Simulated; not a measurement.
# Ca2H2Br2, PBE: a self-consistent calculation at fixed positions

Program: an electronic-structure code (development build), plane waves with its own PAW datasets. The cell is a known structure type with other elements put in, then strained and with its atoms displaced. It was generated, and needn't be a real material.

## Input

Lengths are in Å, energies in eV and positions fractional. Keys for the starting density, mixing and convergence are left out.

```yaml
crystal:
  lattice:
    - [3.797594, 0.002381, 0.116622]
    - [0.002381, 3.852554, 0.049734]
    - [0.256134, 0.109229, 8.23298]
  atoms:
    - { symbol: Ca, position: [0.996751, 0.500684, 0.168093] }
    - { symbol: Ca, position: [0.500657, 0.007185, 0.843694] }
    - { symbol: H, position: [0.004718, 0.989746, 0.997779] }
    - { symbol: H, position: [0.515403, 0.503048, 0.993095] }
    - { symbol: Br, position: [0.99675, 0.498176, 0.672954] }
    - { symbol: Br, position: [0.49026, 0.9945, 0.324728] }
kpoints:
  mp_grid: { grid: [5, 5, 3], shift: [0.0, 0.0, 0.0] }
magnetization:
  spin_polarized: false
scf:
  occupations: { method: tetrahedron }
  lower_state_search: "off"
hamiltonian:
  pseudopotentials: { kind: paw }
  xc: pbe
basis:
  ecutwfc: 420
```

## Result

- Free energy: -9239.7747 eV per cell, -1539.9625 eV per atom (its zero depends on the PAW datasets)
- Valence electrons: 36
- k-points at the start of the run: 38
- Spin: not polarised

Electrons near each atom are the smooth valence density's integral over a sphere (radii in Å: Ca 1.40, H 0.66, Br 1.40). The spheres may overlap, only waves up to 11 Å⁻¹ are summed, and the values aren't ionic charges.

| Atom | Electrons |
|---|---|
| Ca 1 | 8.41 |
| Ca 2 | 8.43 |
| H 3 | 0.67 |
| H 4 | 0.67 |
| Br 5 | 6.12 |
| Br 6 | 6.13 |

Long-wave Fourier components of the smooth valence density, as its integral over the cell times exp(-iG·r), in electrons:

| h k l | d, Å | Re | Im |
|---|---|---|---|
| 0 0 1 | 8.219 | 5.66 | -0.30 |
| 0 0 2 | 4.110 | -9.44 | 0.47 |
| 0 1 0 | 3.852 | -0.01 | -0.11 |
| 1 0 0 | 3.792 | 0.01 | 0.07 |
| 1 0 1 | 3.527 | -0.64 | -3.90 |
| 0 1 1 | 3.523 | 0.87 | 3.92 |
| 0 1 -1 | 3.453 | 0.03 | -4.16 |
| 1 0 -1 | 3.365 | -0.26 | 4.35 |
| 1 0 2 | 2.877 | -0.40 | -14.0 |
| 0 1 2 | 2.848 | 0.79 | 13.9 |
| 0 1 -2 | 2.774 | 0.49 | -13.2 |
| 0 0 3 | 2.740 | -4.21 | 1.39 |
| 1 0 -2 | 2.705 | -0.83 | 13.0 |
| 1 1 0 | 2.702 | -13.3 | -0.18 |

This state isn't known to be the ground state.
